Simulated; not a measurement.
# Bi, r2SCAN: a self-consistent calculation at fixed positions

Program: an electronic-structure code (development build), plane waves with its own PAW datasets. The system is an isolated atom, molecule or cluster in a periodic box.

## Input

Lengths are in Å, energies in eV and positions fractional. Keys for the starting density, mixing and convergence are left out.

```yaml
crystal:
  lattice:
    - [9.217674, 0.0, 0.0]
    - [0.0, 11.769559, 0.0]
    - [0.0, 0.0, 11.053716]
  atoms:
    - { symbol: Bi, position: [0.134601, 0.575133, 0.462401] }
kpoints:
  mp_grid: { grid: [1, 1, 1], shift: [0.0, 0.0, 0.0] }
magnetization:
  spin_polarized: false
scf:
  occupations: { method: fermi_dirac }
  lower_state_search: "off"
hamiltonian:
  pseudopotentials: { kind: paw }
  xc: r2scan
basis:
  ecutwfc: 500
```

## Result

- Free energy: -12407.1890 eV per cell, -12407.1890 eV per atom (its zero depends on the PAW datasets)
- Energy extrapolated to zero smearing: -12406.9810 eV per cell
- Valence electrons: 15
- k-points at the start of the run: 1
- Spin: not polarised

Electrons near each atom are the smooth valence density's integral over a sphere (radii in Å: Bi 1.40). The spheres may overlap, only waves up to 11 Å⁻¹ are summed, and the values aren't ionic charges.

| Atom | Electrons |
|---|---|
| Bi 1 | 12.64 |

Long-wave Fourier components of the smooth valence density, as its integral over the cell times exp(-iG·r), in electrons:

| h k l | d, Å | Re | Im |
|---|---|---|---|
| 0 1 0 | 11.770 | -12.7 | 6.47 |
| 0 0 1 | 11.054 | -13.7 | -3.31 |
| 1 0 0 | 9.218 | 9.15 | -10.3 |
| 0 1 1 | 8.057 | 13.1 | -3.14 |
| 0 1 -1 | 8.057 | 10.2 | -8.75 |
| 1 1 0 | 7.257 | -3.29 | 12.7 |
| 1 -1 0 | 7.257 | -12.2 | 4.79 |
| 1 0 1 | 7.079 | -10.7 | 7.47 |
| 1 0 -1 | 7.079 | -6.12 | 11.5 |
| 1 1 1 | 6.066 | 5.85 | -11.0 |
| 1 1 -1 | 6.066 | 0.21 | -12.4 |
| 1 -1 1 | 6.066 | 12.3 | -1.71 |
| 1 -1 -1 | 6.066 | 10.2 | -7.13 |
| 0 2 0 | 5.885 | 7.22 | -9.97 |

This state isn't known to be the ground state.
